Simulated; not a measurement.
# P6Pr13, PBE: a self-consistent calculation at fixed positions

Program: an electronic-structure code (development build), plane waves with its own PAW datasets. The system is an isolated atom, molecule or cluster in a periodic box.

## Input

Lengths are in Å, energies in eV and positions fractional. Keys for the starting density, mixing and convergence are left out.

```yaml
crystal:
  lattice:
    - [15.754671, 0.0, 0.0]
    - [0.0, 16.665511, 0.0]
    - [0.0, 0.0, 16.14775]
  atoms:
    - { symbol: P, position: [0.604699557, 0.369971367, 0.548485298] }
    - { symbol: P, position: [0.586867694, 0.517696431, 0.34032314] }
    - { symbol: Pr, position: [0.701900661, 0.389337262, 0.387445923] }
    - { symbol: P, position: [0.377821421, 0.385283018, 0.41375342] }
    - { symbol: Pr, position: [0.493197398, 0.255197114, 0.466848878] }
    - { symbol: Pr, position: [0.471374974, 0.406902479, 0.263379758] }
    - { symbol: P, position: [0.610405172, 0.611688485, 0.580534975] }
    - { symbol: Pr, position: [0.730048928, 0.48654797, 0.621707273] }
    - { symbol: P, position: [0.410998636, 0.480251886, 0.65363683] }
    - { symbol: Pr, position: [0.513136673, 0.350387351, 0.703744518] }
    - { symbol: Pr, position: [0.707905409, 0.632198586, 0.420676929] }
    - { symbol: P, position: [0.381879614, 0.639903613, 0.45170211] }
    - { symbol: Pr, position: [0.49562002, 0.504623232, 0.496657944] }
    - { symbol: Pr, position: [0.289758682, 0.36645386, 0.580518907] }
    - { symbol: Pr, position: [0.481037265, 0.653063272, 0.292924905] }
    - { symbol: Pr, position: [0.269951072, 0.522946538, 0.365054942] }
    - { symbol: Pr, position: [0.513730588, 0.59741767, 0.736620242] }
    - { symbol: Pr, position: [0.499692226, 0.744802886, 0.527686834] }
    - { symbol: Pr, position: [0.290252541, 0.623748556, 0.603459463] }
kpoints:
  mp_grid: { grid: [1, 1, 1], shift: [0.0, 0.0, 0.0] }
magnetization:
  spin_polarized: false
scf:
  occupations: { method: gaussian, width: 0.1499 }
  lower_state_search: "off"
hamiltonian:
  pseudopotentials: { kind: paw }
  xc: pbe
basis:
  ecutwfc: 420
```

## Result

- Free energy: -94668.1613 eV per cell, -4982.5348 eV per atom (its zero depends on the PAW datasets)
- Energy extrapolated to zero smearing: -94666.1433 eV per cell
- Valence electrons: 199
- k-points at the start of the run: 1
- Spin: not polarised

Electrons near each atom are the smooth valence density's integral over a sphere (radii in Å: P 1.39, Pr 1.40). The spheres may overlap, only waves up to 11 Å⁻¹ are summed, and the values aren't ionic charges.

| Atom | Electrons |
|---|---|
| P 1 | 4.43 |
| P 2 | 4.48 |
| Pr 3 | 10.38 |
| P 4 | 4.42 |
| Pr 5 | 10.39 |
| Pr 6 | 10.40 |
| P 7 | 4.46 |
| Pr 8 | 10.38 |
| P 9 | 4.47 |
| Pr 10 | 10.41 |
| Pr 11 | 10.37 |
| P 12 | 4.48 |
| Pr 13 | 10.39 |
| Pr 14 | 10.37 |
| Pr 15 | 10.38 |
| Pr 16 | 10.38 |
| Pr 17 | 10.39 |
| Pr 18 | 10.40 |
| Pr 19 | 10.38 |

Long-wave Fourier components of the smooth valence density, as its integral over the cell times exp(-iG·r), in electrons:

| h k l | d, Å | Re | Im |
|---|---|---|---|
| 0 1 0 | 16.666 | -133 | 2.32 |
| 0 0 1 | 16.148 | -128 | -2.22 |
| 1 0 0 | 15.755 | -127 | -3.38 |
| 0 1 1 | 11.597 | 82.4 | 0.17 |
| 0 1 -1 | 11.597 | 80.0 | -3.55 |
| 1 1 0 | 11.449 | 77.9 | 0.29 |
| 1 -1 0 | 11.449 | 76.7 | 2.02 |
| 1 0 1 | 11.277 | 77.0 | 2.68 |
| 1 0 -1 | 11.277 | 72.9 | 0.23 |
| 1 1 1 | 9.339 | -38.2 | -0.25 |
| 1 1 -1 | 9.339 | -41.7 | 1.51 |
| 1 -1 1 | 9.339 | -38.6 | -0.87 |
| 1 -1 -1 | 9.339 | -44.3 | 0.35 |
| 0 2 0 | 8.333 | 21.4 | -2.08 |

This state isn't known to be the ground state.
